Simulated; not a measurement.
# ZnAl2Se4, a composed functional: a self-consistent calculation at fixed positions

Program: an electronic-structure code (development build), plane waves with its own PAW datasets. The cell is strained, with displaced atoms. It was generated, and needn't be a real material.

## Input

Lengths are in Å, energies in eV and positions fractional. Keys for the starting density, mixing and convergence are left out.

```yaml
crystal:
  lattice:
    - [-0.06543, 5.256681, -0.086475]
    - [5.420348, -0.06543, 0.230953]
    - [2.44873, 2.681267, -5.24339]
  atoms:
    - { symbol: Zn, position: [0.990974, 0.007716, 0.979099] }
    - { symbol: Al, position: [0.770657, 0.238362, 0.484169] }
    - { symbol: Se, position: [0.388753, 0.422333, 0.755929] }
    - { symbol: Se, position: [0.592242, 0.123121, 0.259295] }
    - { symbol: Se, position: [0.869112, 0.881784, 0.757889] }
    - { symbol: Se, position: [0.149046, 0.623044, 0.263426] }
    - { symbol: Al, position: [0.4896, 0.515628, 0.999834] }
kpoints:
  mp_grid: { grid: [4, 4, 4], shift: [0.0, 0.0, 0.0] }
magnetization:
  spin_polarized: false
scf:
  occupations: { method: fermi_dirac }
  lower_state_search: "off"
hamiltonian:
  pseudopotentials: { kind: paw }
  xc: { exchange: r2scan, correlation: pbe }
basis:
  ecutwfc: 500
```

## Result

- Free energy: -26321.5414 eV per cell, -3760.2202 eV per atom (its zero depends on the PAW datasets)
- Energy extrapolated to zero smearing: -26321.5414 eV per cell
- Valence electrons: 82
- k-points at the start of the run: 36
- Spin: not polarised

Electrons near each atom are the smooth valence density's integral over a sphere (radii in Å: Zn 1.40, Al 1.40, Se 1.40). The spheres may overlap, only waves up to 11 Å⁻¹ are summed, and the values aren't ionic charges.

| Atom | Electrons |
|---|---|
| Zn 1 | 11.64 |
| Al 2 | 2.33 |
| Se 3 | 15.40 |
| Se 4 | 15.32 |
| Se 5 | 15.54 |
| Se 6 | 15.35 |
| Al 7 | 3.05 |

Long-wave Fourier components of the smooth valence density, as its integral over the cell times exp(-iG·r), in electrons:

| h k l | d, Å | Re | Im |
|---|---|---|---|
| 0 0 1 | 5.299 | 9.57 | 1.25 |
| 0 1 0 | 4.989 | 6.71 | 1.01 |
| 1 0 1 | 4.766 | 3.83 | 3.19 |
| 0 1 1 | 4.657 | 5.86 | 0.25 |
| 1 0 0 | 4.650 | 4.34 | -0.49 |
| 1 -1 0 | 3.810 | 9.34 | 4.61 |
| 1 1 1 | 3.725 | 9.79 | 6.25 |
| 1 -1 1 | 3.222 | 8.67 | 47.4 |
| 1 1 0 | 3.101 | 13.1 | 43.8 |
| 0 1 -1 | 3.079 | 10.5 | 0.48 |
| 1 1 2 | 2.997 | 0.74 | -39.8 |
| 1 -1 -1 | 2.979 | 15.2 | -43.1 |
| 1 0 2 | 2.975 | 11.6 | 4.71 |
| 1 0 -1 | 2.890 | 11.5 | -2.11 |

This state isn't known to be the ground state.
